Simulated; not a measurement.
# Ge2Na2N2, r2SCAN: a self-consistent calculation at fixed positions

Program: an electronic-structure code (development build), plane waves with its own PAW datasets. The cell is a known structure type with other elements put in, then strained and with its atoms displaced. It was generated, and needn't be a real material.

## Input

Lengths are in Å, energies in eV and positions fractional. Keys for the starting density, mixing and convergence are left out.

```yaml
crystal:
  lattice:
    - [1.557418, 2.700068, 0.000443]
    - [-1.558768, 2.700848, -0.001004]
    - [0.004732, -0.001059, 10.193481]
  atoms:
    - { symbol: Ge, position: [0.000397, 0.997628, 0.003418] }
    - { symbol: Ge, position: [0.001531, 0.003105, 0.49718] }
    - { symbol: Na, position: [0.326993, 0.33798, 0.24542] }
    - { symbol: Na, position: [0.657565, 0.671542, 0.749308] }
    - { symbol: "N", position: [0.670533, 0.660659, 0.101505] }
    - { symbol: "N", position: [0.342227, 0.324903, 0.594223] }
kpoints:
  mp_grid: { grid: [7, 7, 2], shift: [0.0, 0.0, 0.5] }
magnetization:
  spin_polarized: false
scf:
  occupations: { method: fermi_dirac }
  lower_state_search: "off"
hamiltonian:
  pseudopotentials: { kind: paw }
  xc: r2scan
basis:
  ecutwfc: 500
```

## Result

- Free energy: -12353.8531 eV per cell, -2058.9755 eV per atom (its zero depends on the PAW datasets)
- Energy extrapolated to zero smearing: -12353.8531 eV per cell
- Valence electrons: 56
- k-points at the start of the run: 49
- Spin: not polarised

Electrons near each atom are the smooth valence density's integral over a sphere (radii in Å: Ge 1.40, Na 1.40, N 1.02). The spheres may overlap, only waves up to 11 Å⁻¹ are summed, and the values aren't ionic charges.

| Atom | Electrons |
|---|---|
| Ge 1 | 13.24 |
| Ge 2 | 13.25 |
| Na 3 | 8.59 |
| Na 4 | 8.54 |
| N 5 | 4.87 |
| N 6 | 4.87 |

Long-wave Fourier components of the smooth valence density, as its integral over the cell times exp(-iG·r), in electrons:

| h k l | d, Å | Re | Im |
|---|---|---|---|
| 0 0 1 | 10.194 | 0.07 | -0.71 |
| 0 0 2 | 5.097 | 11.1 | -8.89 |
| 0 0 3 | 3.398 | -0.98 | -1.06 |
| 1 1 0 | 2.700 | 8.81 | -0.28 |
| 0 1 0 | 2.700 | 8.73 | 0.02 |
| 1 0 0 | 2.699 | 8.50 | -0.30 |
| 1 1 -1 | 2.611 | -7.80 | -3.73 |
| 0 1 -1 | 2.610 | 7.52 | 4.33 |
| 1 1 1 | 2.610 | 7.78 | -3.94 |
| 0 1 1 | 2.609 | -8.00 | 4.68 |
| 1 0 1 | 2.609 | -7.58 | 3.26 |
| 1 0 -1 | 2.608 | 7.87 | 5.14 |
| 0 0 4 | 2.548 | 24.8 | -2.58 |
| 0 1 -2 | 2.387 | 22.1 | -3.40 |

This state isn't known to be the ground state.
